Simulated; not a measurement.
# Cu10Er2, r2SCAN: a self-consistent calculation at fixed positions

Program: an electronic-structure code (development build), plane waves with its own PAW datasets. The cell matches entry 1524136 of the Crystallography Open Database, at 0.983 times its volume per atom.

## Input

Lengths are in Å, energies in eV and positions fractional. Keys for the starting density, mixing and convergence are left out.

```yaml
crystal:
  lattice:
    - [3.48193769, 3.48193769, 6.96387538]
    - [-3.48193769, 3.48193769, 0.0]
    - [3.48193769, 3.48193769, 0.0]
  atoms:
    - { symbol: Cu, position: [0.125, 0.5, 0.625] }
    - { symbol: Cu, position: [0.625, 0.0, 0.625] }
    - { symbol: Cu, position: [0.375, 0.75, 0.625] }
    - { symbol: Cu, position: [0.875, 0.25, 0.625] }
    - { symbol: Cu, position: [0.125, 0.5, 0.125] }
    - { symbol: Cu, position: [0.625, 0.0, 0.125] }
    - { symbol: Cu, position: [0.375, 0.25, 0.625] }
    - { symbol: Cu, position: [0.875, 0.75, 0.625] }
    - { symbol: Cu, position: [0.25, 0.0, 0.25] }
    - { symbol: Cu, position: [0.75, 0.5, 0.25] }
    - { symbol: Er, position: [0.0, 0.0, 0.0] }
    - { symbol: Er, position: [0.5, 0.5, 0.0] }
kpoints:
  mp_grid: { grid: [3, 4, 5], shift: [0.0, 0.5, 0.5] }
magnetization:
  spin_polarized: true
scf:
  occupations: { method: fermi_dirac }
hamiltonian:
  pseudopotentials: { kind: paw }
  xc: r2scan
basis:
  ecutwfc: 500
```

## Result

- Free energy: -90513.9068 eV per cell, -7542.8256 eV per atom (its zero depends on the PAW datasets)
- Energy extrapolated to zero smearing: -90513.8106 eV per cell
- Valence electrons: 234
- k-points at the start of the run: 30 (the crystal's symmetry wasn't imposed)
- Spin: collinear

Electrons near each atom are the smooth valence density's integral over a sphere (radii in Å: Cu 1.40, Er 1.40). The spheres may overlap, only waves up to 11 Å⁻¹ are summed, and the values aren't ionic charges. The spin moments are the program's own, from other spheres that don't overlap.

| Atom | Electrons | Spin moment, μB |
|---|---|---|
| Cu 1 | 18.89 | 0.00 |
| Cu 2 | 18.89 | 0.00 |
| Cu 3 | 18.89 | 0.00 |
| Cu 4 | 18.89 | 0.00 |
| Cu 5 | 18.88 | 0.00 |
| Cu 6 | 18.88 | 0.00 |
| Cu 7 | 18.89 | 0.00 |
| Cu 8 | 18.89 | 0.00 |
| Cu 9 | 18.26 | 0.00 |
| Cu 10 | 18.26 | 0.00 |
| Er 11 | 19.74 | -2.96 |
| Er 12 | 19.74 | 2.96 |

Long-wave Fourier components of the smooth valence density, as its integral over the cell times exp(-iG·r), in electrons:

| h k l | d, Å | Re | Im |
|---|---|---|---|
| 0 0 1 | 4.021 | -12.2 | 13.5 |
| 1 1 0 | 4.021 | -12.2 | 13.4 |
| 1 -1 0 | 4.021 | -12.2 | 13.4 |
| 2 0 1 | 4.021 | -12.2 | -13.4 |
| 1 1 1 | 3.482 | 0.35 | 0.00 |
| 1 -1 1 | 3.482 | 0.35 | 0.00 |
| 2 0 0 | 3.482 | 0.36 | 0.00 |
| 0 2 0 | 2.462 | 51.1 | 0.00 |
| 1 1 -1 | 2.462 | 51.0 | 0.00 |
| 1 -1 -1 | 2.462 | 51.0 | 0.00 |
| 2 0 2 | 2.462 | 51.1 | 0.00 |
| 3 1 1 | 2.462 | 51.1 | 0.00 |
| 3 -1 1 | 2.462 | 51.1 | 0.00 |
| 0 2 1 | 2.100 | 54.7 | -56.9 |

This state isn't known to be the ground state. An open f shell has many self-consistent states, and a run often ends in a higher one.
